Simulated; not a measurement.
# RbErS2, r2SCAN: a self-consistent calculation at fixed positions

Program: an electronic-structure code (development build), plane waves with its own PAW datasets. The cell is a known structure type with other elements put in, at an estimated volume. It was generated, and needn't be a real material.

## Input

Lengths are in Å, energies in eV and positions fractional. Keys for the starting density, mixing and convergence are left out.

```yaml
crystal:
  lattice:
    - [2.047011, 3.545526, 0.0]
    - [-2.047011, 3.545526, 0.0]
    - [-2.047011, 1.181839, 7.40983]
  atoms:
    - { symbol: Rb, position: [0.0, 0.0, 0.0] }
    - { symbol: Er, position: [0.5, 0.0, 0.5] }
    - { symbol: S, position: [0.2345, 0.531, 0.7035] }
    - { symbol: S, position: [0.7655, 0.469, 0.2965] }
kpoints:
  mp_grid: { grid: [5, 5, 3], shift: [0.0, 0.5, 0.0] }
magnetization:
  spin_polarized: false
scf:
  occupations: { method: cold, width: 0.1788 }
hamiltonian:
  pseudopotentials: { kind: paw }
  xc: r2scan
basis:
  ecutwfc: 500
```

## Result

- Free energy: -17193.7812 eV per cell, -4298.4453 eV per atom (its zero depends on the PAW datasets)
- Energy extrapolated to zero smearing: -17193.7420 eV per cell
- Valence electrons: 43
- k-points at the start of the run: 24
- Spin: not polarised

Electrons near each atom are the smooth valence density's integral over a sphere (radii in Å: Rb 1.40, Er 1.40, S 1.32). The spheres may overlap, only waves up to 11 Å⁻¹ are summed, and the values aren't ionic charges.

| Atom | Electrons |
|---|---|
| Rb 1 | 7.50 |
| Er 2 | 19.82 |
| S 3 | 5.36 |
| S 4 | 5.36 |

Long-wave Fourier components of the smooth valence density, as its integral over the cell times exp(-iG·r), in electrons:

| h k l | d, Å | Re | Im |
|---|---|---|---|
| 0 0 1 | 7.410 | -15.5 | 0.00 |
| 0 0 2 | 3.705 | 15.4 | 0.00 |
| 1 1 0 | 3.501 | -10.1 | 0.00 |
| 0 1 1 | 3.501 | -10.1 | 0.00 |
| 1 0 0 | 3.501 | -10.1 | 0.00 |
| 0 1 0 | 3.378 | 14.0 | 0.00 |
| 1 0 -1 | 3.378 | 13.9 | 0.00 |
| 1 1 1 | 3.378 | 13.9 | 0.00 |
| 1 1 -1 | 2.989 | 23.5 | 0.00 |
| 1 0 1 | 2.989 | 23.5 | 0.00 |
| 0 1 2 | 2.989 | 23.6 | 0.00 |
| 0 1 -1 | 2.772 | -7.83 | 0.00 |
| 1 0 -2 | 2.772 | -7.82 | 0.00 |
| 1 1 2 | 2.772 | -7.82 | 0.00 |

This state isn't known to be the ground state.
